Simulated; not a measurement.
# Rh2Nb2, PBE: a self-consistent calculation at fixed positions

Program: an electronic-structure code (development build), plane waves with its own PAW datasets. The cell is a known structure type with other elements put in, at an estimated volume. It was generated, and needn't be a real material.

## Input

Lengths are in Å, energies in eV and positions fractional. Keys for the starting density, mixing and convergence are left out.

```yaml
crystal:
  lattice:
    - [2.82874831, 2.82874831, 0.0]
    - [0.0, 2.82874831, 3.69929123]
    - [2.82874831, 0.0, 3.69929123]
  atoms:
    - { symbol: Rh, position: [0.0, 0.0, 0.0], spin: 1.0 }
    - { symbol: Rh, position: [0.5, 0.5, 0.5], spin: 1.0 }
    - { symbol: Nb, position: [0.25, 0.25, 0.25], spin: 1.0 }
    - { symbol: Nb, position: [0.75, 0.75, 0.75], spin: 1.0 }
kpoints:
  mp_grid: { grid: [5, 5, 5], shift: [0.0, 0.5, 0.5] }
magnetization:
  spin_polarized: true
scf:
  occupations: { method: gaussian, width: 0.1371 }
hamiltonian:
  pseudopotentials: { kind: paw }
  xc: pbe
basis:
  ecutwfc: 420
```

## Result

- Free energy: -21911.7663 eV per cell, -5477.9416 eV per atom (its zero depends on the PAW datasets)
- Energy extrapolated to zero smearing: -21911.7480 eV per cell
- Valence electrons: 60
- k-points at the start of the run: 18
- Spin: collinear, with every site's spin moment under 0.01 μB

Electrons near each atom are the smooth valence density's integral over a sphere (radii in Å: Rh 1.40, Nb 1.40). The spheres may overlap, only waves up to 11 Å⁻¹ are summed, and the values aren't ionic charges.

| Atom | Electrons |
|---|---|
| Rh 1 | 16.62 |
| Rh 2 | 16.62 |
| Nb 3 | 11.66 |
| Nb 4 | 11.66 |

Long-wave Fourier components of the smooth valence density, as its integral over the cell times exp(-iG·r), in electrons:

| h k l | d, Å | Re | Im |
|---|---|---|---|
| 0 1 1 | 3.699 | 8.19 | 0.00 |
| 1 0 1 | 2.829 | 7.68 | 0.00 |
| 1 1 0 | 2.829 | 7.68 | 0.00 |
| 1 0 -1 | 2.247 | 24.8 | 0.00 |
| 1 1 2 | 2.247 | 24.8 | 0.00 |
| 1 -1 0 | 2.247 | 24.8 | 0.00 |
| 1 2 1 | 2.247 | 24.8 | 0.00 |
| 0 1 -1 | 2.000 | 20.6 | 0.00 |
| 2 1 1 | 2.000 | 20.6 | 0.00 |
| 0 2 2 | 1.850 | 17.9 | 0.00 |
| 0 0 2 | 1.760 | 5.02 | 0.00 |
| 0 2 0 | 1.760 | 5.02 | 0.00 |
| 2 0 0 | 1.760 | 5.02 | 0.00 |
| 2 2 2 | 1.760 | 5.02 | 0.00 |

This state isn't known to be the ground state.
